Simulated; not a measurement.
# Y2F2Ge2, r2SCAN: a self-consistent calculation at fixed positions

Program: an electronic-structure code (development build), plane waves with its own PAW datasets. The cell is a known structure type with other elements put in, at an estimated volume. It was generated, and needn't be a real material.

## Input

Lengths are in Å, energies in eV and positions fractional. Keys for the starting density, mixing and convergence are left out.

```yaml
crystal:
  lattice:
    - [4.112392, 0.0, 0.0]
    - [-2.056196, 3.561438, 0.0]
    - [-2.056196, 1.187146, 6.819693]
  atoms:
    - { symbol: "Y", position: [0.2412, 0.7588, 0.7236] }
    - { symbol: "Y", position: [0.7588, 0.2412, 0.2764] }
    - { symbol: F, position: [0.372, 0.628, 0.116] }
    - { symbol: F, position: [0.628, 0.372, 0.884] }
    - { symbol: Ge, position: [0.117, 0.883, 0.351] }
    - { symbol: Ge, position: [0.883, 0.117, 0.649] }
kpoints:
  mp_grid: { grid: [5, 5, 3], shift: [0.0, 0.0, 0.0] }
magnetization:
  spin_polarized: false
scf:
  occupations: { method: fermi_dirac, width: 0.055 }
  lower_state_search: "off"
hamiltonian:
  pseudopotentials: { kind: paw }
  xc: r2scan
basis:
  ecutwfc: 500
```

## Result

- Free energy: -17943.5832 eV per cell, -2990.5972 eV per atom (its zero depends on the PAW datasets)
- Energy extrapolated to zero smearing: -17943.5740 eV per cell
- Valence electrons: 64
- k-points at the start of the run: 24
- Spin: not polarised

Electrons near each atom are the smooth valence density's integral over a sphere (radii in Å: Y 1.40, F 0.96, Ge 1.40). The spheres may overlap, only waves up to 11 Å⁻¹ are summed, and the values aren't ionic charges.

| Atom | Electrons |
|---|---|
| Y 1 | 9.32 |
| Y 2 | 9.32 |
| F 3 | 6.70 |
| F 4 | 6.70 |
| Ge 5 | 13.52 |
| Ge 6 | 13.52 |

Long-wave Fourier components of the smooth valence density, as its integral over the cell times exp(-iG·r), in electrons:

| h k l | d, Å | Re | Im |
|---|---|---|---|
| 0 0 1 | 6.820 | -8.42 | 0.00 |
| 0 1 0 | 3.509 | 8.21 | 0.00 |
| 1 0 0 | 3.509 | 8.21 | 0.00 |
| 1 -1 -1 | 3.509 | 8.21 | 0.00 |
| 0 0 2 | 3.410 | -16.1 | 0.00 |
| 0 1 1 | 3.363 | -10.2 | 0.00 |
| 1 0 -1 | 3.363 | -10.2 | 0.00 |
| 1 -1 0 | 3.363 | -10.2 | 0.00 |
| 0 1 -1 | 2.923 | -19.7 | 0.00 |
| 1 0 1 | 2.923 | -19.7 | 0.00 |
| 1 -1 -2 | 2.923 | -19.7 | 0.00 |
| 0 1 2 | 2.686 | -6.54 | 0.00 |
| 1 0 -2 | 2.686 | -6.54 | 0.00 |
| 1 -1 1 | 2.686 | -6.54 | 0.00 |

This state isn't known to be the ground state.
